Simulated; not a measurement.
# Cu4S8Y4, r2SCAN: a self-consistent calculation at fixed positions

Program: an electronic-structure code (development build), plane waves with its own PAW datasets. The cell is disordered. It was generated, and needn't be a real material.

## Input

Lengths are in Å, energies in eV and positions fractional. Keys for the starting density, mixing and convergence are left out.

```yaml
crystal:
  lattice:
    - [7.138055, 0.376763, 1.391736]
    - [2.990633, 6.908495, -0.669652]
    - [-1.225208, 0.718497, 7.203209]
  atoms:
    - { symbol: Cu, position: [0.20367, 0.900503, 0.133836] }
    - { symbol: Cu, position: [0.28771, 0.391023, 0.119724] }
    - { symbol: Cu, position: [0.184721, 0.199374, 0.386358] }
    - { symbol: Cu, position: [0.814653, 0.505883, 0.490199] }
    - { symbol: S, position: [0.719381, 0.488435, 0.095426] }
    - { symbol: S, position: [0.848122, 0.203573, 0.273123] }
    - { symbol: S, position: [0.842963, 0.311683, 0.797737] }
    - { symbol: S, position: [0.662796, 0.191842, 0.006223] }
    - { symbol: "Y", position: [0.088088, 0.740049, 0.485613] }
    - { symbol: "Y", position: [0.516372, 0.309314, 0.565554] }
    - { symbol: "Y", position: [0.619601, 0.870984, 0.777741] }
    - { symbol: "Y", position: [0.625125, 0.886366, 0.2688] }
    - { symbol: S, position: [0.968343, 0.657568, 0.998828] }
    - { symbol: S, position: [0.096576, 0.432078, 0.726529] }
    - { symbol: S, position: [0.977188, 0.95031, 0.857769] }
    - { symbol: S, position: [0.187692, 0.082092, 0.710415] }
kpoints:
  mp_grid: { grid: [3, 3, 3], shift: [0.5, 0.0, 0.5] }
magnetization:
  spin_polarized: false
scf:
  occupations: { method: fermi_dirac }
  lower_state_search: "off"
hamiltonian:
  pseudopotentials: { kind: paw }
  xc: r2scan
basis:
  ecutwfc: 500
```

## Result

- Free energy: -49207.9843 eV per cell, -3075.4990 eV per atom (its zero depends on the PAW datasets)
- Energy extrapolated to zero smearing: -49207.8201 eV per cell
- Valence electrons: 168
- k-points at the start of the run: 14
- Spin: not polarised

Electrons near each atom are the smooth valence density's integral over a sphere (radii in Å: Cu 1.40, S 1.32, Y 1.40). The spheres may overlap, only waves up to 11 Å⁻¹ are summed, and the values aren't ionic charges.

| Atom | Electrons |
|---|---|
| Cu 1 | 18.14 |
| Cu 2 | 18.08 |
| Cu 3 | 18.25 |
| Cu 4 | 18.30 |
| S 5 | 5.18 |
| S 6 | 5.27 |
| S 7 | 5.34 |
| S 8 | 5.37 |
| Y 9 | 8.67 |
| Y 10 | 8.73 |
| Y 11 | 8.71 |
| Y 12 | 8.71 |
| S 13 | 5.24 |
| S 14 | 5.31 |
| S 15 | 5.35 |
| S 16 | 5.31 |

Long-wave Fourier components of the smooth valence density, as its integral over the cell times exp(-iG·r), in electrons:

| h k l | d, Å | Re | Im |
|---|---|---|---|
| 0 0 1 | 7.313 | -7.11 | -25.1 |
| 0 1 0 | 6.841 | -4.18 | -17.6 |
| 1 0 0 | 6.602 | 18.9 | -13.9 |
| 1 1 0 | 6.242 | -16.7 | -11.7 |
| 0 1 -1 | 5.218 | 18.3 | 12.9 |
| 1 0 1 | 5.057 | -32.6 | -13.2 |
| 0 1 1 | 4.801 | 7.67 | 7.25 |
| 1 1 -1 | 4.791 | 22.3 | 18.5 |
| 1 0 -1 | 4.758 | 16.7 | -12.2 |
| 1 1 1 | 4.706 | 11.9 | 19.9 |
| 1 -1 0 | 3.986 | 9.51 | -21.6 |
| 1 2 0 | 3.750 | 14.8 | -0.99 |
| 0 0 2 | 3.657 | 10.6 | -13.7 |
| 1 -1 1 | 3.633 | -4.41 | 3.38 |

This state isn't known to be the ground state.
